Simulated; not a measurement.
# W2Rh6, a composed functional: a self-consistent calculation at fixed positions

Program: an electronic-structure code (development build), plane waves with its own PAW datasets. The cell matches entry 1523678 of the Crystallography Open Database, at 1.048 times its volume per atom.

## Input

Lengths are in Å, energies in eV and positions fractional. Keys for the starting density, mixing and convergence are left out.

```yaml
crystal:
  lattice:
    - [5.539316, 0.0, 0.0]
    - [-2.769658, 4.797192, 0.0]
    - [0.0, 0.0, 4.418856]
  atoms:
    - { symbol: W, position: [0.3333, 0.6667, 0.25] }
    - { symbol: W, position: [0.6666, 0.3333, 0.75] }
    - { symbol: Rh, position: [0.833, 0.666, 0.25] }
    - { symbol: Rh, position: [0.167, 0.833, 0.75] }
    - { symbol: Rh, position: [0.334, 0.167, 0.25] }
    - { symbol: Rh, position: [0.167, 0.334, 0.75] }
    - { symbol: Rh, position: [0.833, 0.167, 0.25] }
    - { symbol: Rh, position: [0.666, 0.833, 0.75] }
kpoints:
  mp_grid: { grid: [4, 4, 4], shift: [0.0, 0.0, 0.5] }
magnetization:
  spin_polarized: false
scf:
  occupations: { method: fermi_dirac }
  lower_state_search: "off"
hamiltonian:
  pseudopotentials: { kind: paw }
  xc: { exchange: b88, correlation: lda }
basis:
  ecutwfc: 420
```

## Result

- Free energy: -59838.8092 eV per cell, -7479.8511 eV per atom (its zero depends on the PAW datasets)
- Energy extrapolated to zero smearing: -59838.7032 eV per cell
- Valence electrons: 130
- k-points at the start of the run: 14
- Spin: not polarised

Electrons near each atom are the smooth valence density's integral over a sphere (radii in Å: W 1.40, Rh 1.40). The spheres may overlap, only waves up to 11 Å⁻¹ are summed, and the values aren't ionic charges.

| Atom | Electrons |
|---|---|
| W 1 | 12.41 |
| W 2 | 12.41 |
| Rh 3 | 16.48 |
| Rh 4 | 16.48 |
| Rh 5 | 16.48 |
| Rh 6 | 16.48 |
| Rh 7 | 16.48 |
| Rh 8 | 16.48 |

Long-wave Fourier components of the smooth valence density, as its integral over the cell times exp(-iG·r), in electrons:

| h k l | d, Å | Re | Im |
|---|---|---|---|
| 0 1 0 | 4.797 | 3.21 | 0.00 |
| 1 0 0 | 4.797 | 3.20 | 0.00 |
| 1 -1 0 | 4.797 | 3.20 | 0.00 |
| 0 1 1 | 3.250 | -6.14 | 0.00 |
| 0 1 -1 | 3.250 | 6.14 | 0.00 |
| 1 0 1 | 3.250 | 6.15 | 0.00 |
| 1 0 -1 | 3.250 | -6.15 | 0.00 |
| 1 -1 1 | 3.250 | -6.15 | 0.00 |
| 1 -1 -1 | 3.250 | 6.15 | 0.00 |
| 1 1 0 | 2.770 | -6.71 | 0.00 |
| 1 -2 0 | 2.770 | -6.71 | 0.00 |
| 2 -1 0 | 2.770 | -6.71 | 0.01 |
| 0 2 0 | 2.399 | -31.1 | 0.00 |
| 2 0 0 | 2.399 | -31.1 | 0.00 |

This state isn't known to be the ground state.
